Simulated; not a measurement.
# HRb2Cl6, PBE: a self-consistent calculation at fixed positions

Program: an electronic-structure code (development build), plane waves with its own PAW datasets. The cell is a known structure type with other elements put in, at an estimated volume. It was generated, and needn't be a real material.

## Input

Lengths are in Å, energies in eV and positions fractional. Keys for the starting density, mixing and convergence are left out.

```yaml
crystal:
  lattice:
    - [0.0, 4.97699, 4.97699]
    - [4.97699, 0.0, 4.97699]
    - [4.97699, 4.97699, 0.0]
  atoms:
    - { symbol: H, position: [0.0, 0.0, 0.0] }
    - { symbol: Rb, position: [0.25, 0.25, 0.25] }
    - { symbol: Rb, position: [0.75, 0.75, 0.75] }
    - { symbol: Cl, position: [0.237, 0.763, 0.763] }
    - { symbol: Cl, position: [0.763, 0.237, 0.763] }
    - { symbol: Cl, position: [0.763, 0.237, 0.237] }
    - { symbol: Cl, position: [0.237, 0.763, 0.237] }
    - { symbol: Cl, position: [0.763, 0.763, 0.237] }
    - { symbol: Cl, position: [0.237, 0.237, 0.763] }
kpoints:
  mp_grid: { grid: [3, 3, 3], shift: [0.0, 0.0, 0.0] }
magnetization:
  spin_polarized: false
scf:
  occupations: { method: fermi_dirac }
  lower_state_search: "off"
hamiltonian:
  pseudopotentials: { kind: paw }
  xc: pbe
basis:
  ecutwfc: 420
```

## Result

- Free energy: -13031.6996 eV per cell, -1447.9666 eV per atom (its zero depends on the PAW datasets)
- Energy extrapolated to zero smearing: -13031.4441 eV per cell
- Valence electrons: 61
- k-points at the start of the run: 4
- Spin: not polarised

Electrons near each atom are the smooth valence density's integral over a sphere (radii in Å: H 0.66, Rb 1.40, Cl 1.28). The spheres may overlap, only waves up to 11 Å⁻¹ are summed, and the values aren't ionic charges.

| Atom | Electrons |
|---|---|
| H 1 | 0.32 |
| Rb 2 | 7.44 |
| Rb 3 | 7.44 |
| Cl 4 | 6.00 |
| Cl 5 | 6.00 |
| Cl 6 | 6.00 |
| Cl 7 | 6.00 |
| Cl 8 | 6.00 |
| Cl 9 | 6.00 |

Long-wave Fourier components of the smooth valence density, as its integral over the cell times exp(-iG·r), in electrons:

| h k l | d, Å | Re | Im |
|---|---|---|---|
| 0 0 1 | 5.747 | 3.59 | 0.00 |
| 0 1 0 | 5.747 | 3.59 | 0.00 |
| 1 0 0 | 5.747 | 3.59 | 0.00 |
| 1 1 1 | 5.747 | 3.59 | 0.00 |
| 0 1 1 | 4.977 | -1.12 | 0.00 |
| 1 0 1 | 4.977 | -1.12 | 0.00 |
| 1 1 0 | 4.977 | -1.12 | 0.00 |
| 0 1 -1 | 3.519 | 2.25 | 0.00 |
| 1 0 -1 | 3.519 | 2.25 | 0.00 |
| 1 1 2 | 3.519 | 2.25 | 0.00 |
| 1 -1 0 | 3.519 | 2.25 | 0.00 |
| 1 2 1 | 3.519 | 2.25 | 0.00 |
| 2 1 1 | 3.519 | 2.25 | 0.00 |
| 0 1 2 | 3.001 | -0.13 | 0.00 |

This state isn't known to be the ground state.
